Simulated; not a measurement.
# VFe2Sn, r2SCAN: a self-consistent calculation at fixed positions

Program: an electronic-structure code (development build), plane waves with its own PAW datasets. The cell is a known structure type with other elements put in, then strained and with its atoms displaced. It was generated, and needn't be a real material.

## Input

Lengths are in Å, energies in eV and positions fractional. Keys for the starting density, mixing and convergence are left out.

```yaml
crystal:
  lattice:
    - [0.054102, 3.062405, 2.984354]
    - [3.109378, 0.072255, 2.966201]
    - [3.112531, 3.047405, 0.069102]
  atoms:
    - { symbol: V, position: [0.473162, 0.51741, 0.507197] }
    - { symbol: Fe, position: [0.220526, 0.292884, 0.226946] }
    - { symbol: Fe, position: [0.727221, 0.741938, 0.7397] }
    - { symbol: Sn, position: [0.010382, 0.992928, 0.010786] }
kpoints:
  mp_grid: { grid: [5, 5, 5], shift: [0.5, 0.5, 0.5] }
magnetization:
  spin_polarized: false
scf:
  occupations: { method: fermi_dirac }
  lower_state_search: "off"
hamiltonian:
  pseudopotentials: { kind: paw }
  xc: r2scan
basis:
  ecutwfc: 500
```

## Result

- Free energy: -17926.0822 eV per cell, -4481.5205 eV per atom (its zero depends on the PAW datasets)
- Energy extrapolated to zero smearing: -17925.9951 eV per cell
- Valence electrons: 59
- k-points at the start of the run: 63
- Spin: not polarised

Electrons near each atom are the smooth valence density's integral over a sphere (radii in Å: V 1.40, Fe 1.40, Sn 1.40). The spheres may overlap, only waves up to 11 Å⁻¹ are summed, and the values aren't ionic charges.

| Atom | Electrons |
|---|---|
| V 1 | 12.29 |
| Fe 2 | 16.02 |
| Fe 3 | 16.02 |
| Sn 4 | 12.71 |

Long-wave Fourier components of the smooth valence density, as the integral over the cell of the density times exp(-iG·r), in electrons:

| h k l | d, Å | Re | Im |
|---|---|---|---|
| 1 1 1 | 3.554 | 2.45 | -0.55 |
| 1 0 0 | 3.472 | 0.63 | -2.05 |
| 0 0 1 | 3.445 | 0.98 | -0.09 |
| 0 1 0 | 3.442 | -3.92 | 1.84 |
| 0 1 1 | 3.083 | -6.47 | -1.41 |
| 1 0 1 | 3.017 | -5.81 | -6.24 |
| 1 1 0 | 2.939 | -6.30 | -0.91 |
| 1 1 2 | 2.177 | 29.4 | 3.64 |
| 1 2 1 | 2.145 | 29.1 | 0.04 |
| 1 -1 0 | 2.137 | 28.4 | 5.80 |
| 2 1 1 | 2.137 | 28.5 | 5.91 |
| 1 0 -1 | 2.110 | 29.0 | 2.33 |
| 0 1 -1 | 2.076 | 27.9 | -3.40 |
| 1 2 2 | 1.871 | -3.77 | -0.31 |

This state isn't known to be the ground state. Spin polarisation was switched off, and a magnetic state may lie much lower.
